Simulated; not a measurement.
# Se6Mo6Ag, r2SCAN: a self-consistent calculation at fixed positions

Program: an electronic-structure code (development build), plane waves with its own PAW datasets. The cell is a slab in vacuum. It was generated, and needn't be a real material.

## Input

Lengths are in Å, energies in eV and positions fractional. Keys for the starting density, mixing and convergence are left out.

```yaml
crystal:
  lattice:
    - [8.608096, 0.0, 0.0]
    - [2.643177, 9.219703, 0.0]
    - [0.0, 0.0, 20.05398134]
  atoms:
    - { symbol: Se, position: [0.67511, 0.721009, 0.48937783] }
    - { symbol: Se, position: [0.04127, 0.591734, 0.57614402] }
    - { symbol: Mo, position: [0.384667, 0.750691, 0.45582902] }
    - { symbol: Mo, position: [0.535744, 0.339696, 0.42385598] }
    - { symbol: Ag, position: [0.996362, 0.022197, 0.44705031] }
    - { symbol: Mo, position: [0.571221, 0.515633, 0.52516702] }
    - { symbol: Mo, position: [0.170795, 0.763171, 0.53353151] }
    - { symbol: Se, position: [0.450024, 0.323224, 0.57266043] }
    - { symbol: Se, position: [0.311833, 0.007618, 0.48866457] }
    - { symbol: Se, position: [0.907518, 0.98735, 0.57125824] }
    - { symbol: Se, position: [0.856312, 0.354553, 0.47979825] }
    - { symbol: Mo, position: [0.280551, 0.513531, 0.49315397] }
    - { symbol: Mo, position: [0.448217, 0.788149, 0.57021511] }
kpoints:
  mp_grid: { grid: [2, 2, 1], shift: [0.5, 0.5, 0.0] }
magnetization:
  spin_polarized: false
scf:
  occupations: { method: fermi_dirac }
  lower_state_search: "off"
hamiltonian:
  pseudopotentials: { kind: paw }
  xc: r2scan
efield:
  axis: 3
  dipole_correction: true
  amplitude: -0.12
basis:
  ecutwfc: 500
```

## Result

- Free energy: -70265.4253 eV per cell, -5405.0327 eV per atom (its zero depends on the PAW datasets)
- Energy extrapolated to zero smearing: -70265.2344 eV per cell
- Valence electrons: 199
- k-points at the start of the run: 2
- Spin: not polarised

Electrons near each atom are the smooth valence density's integral over a sphere (radii in Å: Se 1.40, Mo 1.40, Ag 1.40). The spheres may overlap, only waves up to 11 Å⁻¹ are summed, and the values aren't ionic charges.

| Atom | Electrons |
|---|---|
| Se 1 | 15.19 |
| Se 2 | 15.06 |
| Mo 3 | 12.97 |
| Mo 4 | 12.24 |
| Ag 5 | 17.88 |
| Mo 6 | 12.71 |
| Mo 7 | 12.91 |
| Se 8 | 14.96 |
| Se 9 | 15.02 |
| Se 10 | 14.80 |
| Se 11 | 14.80 |
| Mo 12 | 12.74 |
| Mo 13 | 12.78 |

Long-wave Fourier components of the smooth valence density, as its integral over the cell times exp(-iG·r), in electrons:

| h k l | d, Å | Re | Im |
|---|---|---|---|
| 0 0 1 | 20.054 | -187 | 11.2 |
| 0 0 2 | 10.027 | 153 | -18.5 |
| 0 1 0 | 9.220 | -12.0 | 25.5 |
| 0 1 1 | 8.377 | 2.34 | -29.4 |
| 0 1 -1 | 8.377 | 20.5 | -20.3 |
| 1 0 0 | 8.275 | -13.9 | -16.4 |
| 1 0 1 | 7.649 | 16.7 | 18.0 |
| 1 0 -1 | 7.649 | 9.92 | 13.0 |
| 1 1 0 | 7.227 | 50.4 | -6.38 |
| 1 1 1 | 6.799 | -59.3 | 4.06 |
| 1 1 -1 | 6.799 | -34.3 | 14.3 |
| 0 1 2 | 6.787 | 5.90 | 31.7 |
| 0 1 -2 | 6.787 | -25.6 | 14.6 |
| 0 0 3 | 6.685 | -106 | 19.2 |

This state isn't known to be the ground state.
